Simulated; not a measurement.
# K3GaN6, PBE with spin-orbit coupling: a self-consistent calculation at fixed positions

Program: an electronic-structure code (development build), plane waves with its own PAW datasets. The cell is a known structure type with other elements put in, at an estimated volume. It was generated, and needn't be a real material.

## Input

Lengths are in Å, energies in eV and positions fractional. Keys for the starting density, mixing and convergence are left out.

```yaml
crystal:
  lattice:
    - [0.0, 4.242985, 4.242985]
    - [4.242985, 0.0, 4.242985]
    - [4.242985, 4.242985, 0.0]
  atoms:
    - { symbol: K, position: [0.25, 0.25, 0.25] }
    - { symbol: K, position: [0.75, 0.75, 0.75] }
    - { symbol: K, position: [0.0, 0.0, 0.0] }
    - { symbol: Ga, position: [0.5, 0.5, 0.5] }
    - { symbol: "N", position: [0.7098, 0.2902, 0.2902] }
    - { symbol: "N", position: [0.2902, 0.7098, 0.2902] }
    - { symbol: "N", position: [0.2902, 0.7098, 0.7098] }
    - { symbol: "N", position: [0.7098, 0.2902, 0.7098] }
    - { symbol: "N", position: [0.2902, 0.2902, 0.7098] }
    - { symbol: "N", position: [0.7098, 0.7098, 0.2902] }
kpoints:
  mp_grid: { grid: [4, 4, 4], shift: [0.0, 0.0, 0.0] }
magnetization:
  noncollinear: true
  spin_orbit: true
scf:
  occupations: { method: fermi_dirac }
hamiltonian:
  pseudopotentials: { kind: paw_fr }
  xc: pbe
basis:
  ecutwfc: 420
```

## Result

- Free energy: -10679.9468 eV per cell, -1067.9947 eV per atom (its zero depends on the PAW datasets)
- Energy extrapolated to zero smearing: -10679.7542 eV per cell
- Valence electrons: 70
- k-points at the start of the run: 8
- Spin: spinor wavefunctions, with every site's spin moment under 0.01 μB

Electrons near each atom are the smooth valence density's integral over a sphere (radii in Å: K 1.40, Ga 1.40, N 1.02). The spheres may overlap, only waves up to 11 Å⁻¹ are summed, and the values aren't ionic charges.

| Atom | Electrons |
|---|---|
| K 1 | 7.88 |
| K 2 | 7.88 |
| K 3 | 8.08 |
| Ga 4 | 15.20 |
| N 5 | 4.52 |
| N 6 | 4.52 |
| N 7 | 4.52 |
| N 8 | 4.52 |
| N 9 | 4.52 |
| N 10 | 4.52 |

Long-wave Fourier components of the smooth valence density, as its integral over the cell times exp(-iG·r), in electrons:

| h k l | d, Å | Re | Im |
|---|---|---|---|
| 0 0 1 | 4.899 | -10.5 | 0.00 |
| 0 1 0 | 4.899 | -10.5 | 0.00 |
| 1 0 0 | 4.899 | -10.5 | 0.00 |
| 1 1 1 | 4.899 | -10.5 | 0.00 |
| 0 1 1 | 4.243 | 13.2 | 0.00 |
| 1 0 1 | 4.243 | 13.2 | 0.00 |
| 1 1 0 | 4.243 | 13.2 | 0.00 |
| 0 1 -1 | 3.000 | 19.1 | 0.00 |
| 1 0 -1 | 3.000 | 19.1 | 0.00 |
| 1 1 2 | 3.000 | 19.1 | 0.00 |
| 1 2 1 | 3.000 | 19.1 | 0.00 |
| 1 -1 0 | 3.000 | 19.1 | 0.00 |
| 2 1 1 | 3.000 | 19.1 | 0.00 |
| 1 1 -1 | 2.559 | -2.78 | 0.00 |

A later search on this cell and these settings reached a state 81 meV per atom lower, so the state above isn't the ground state.
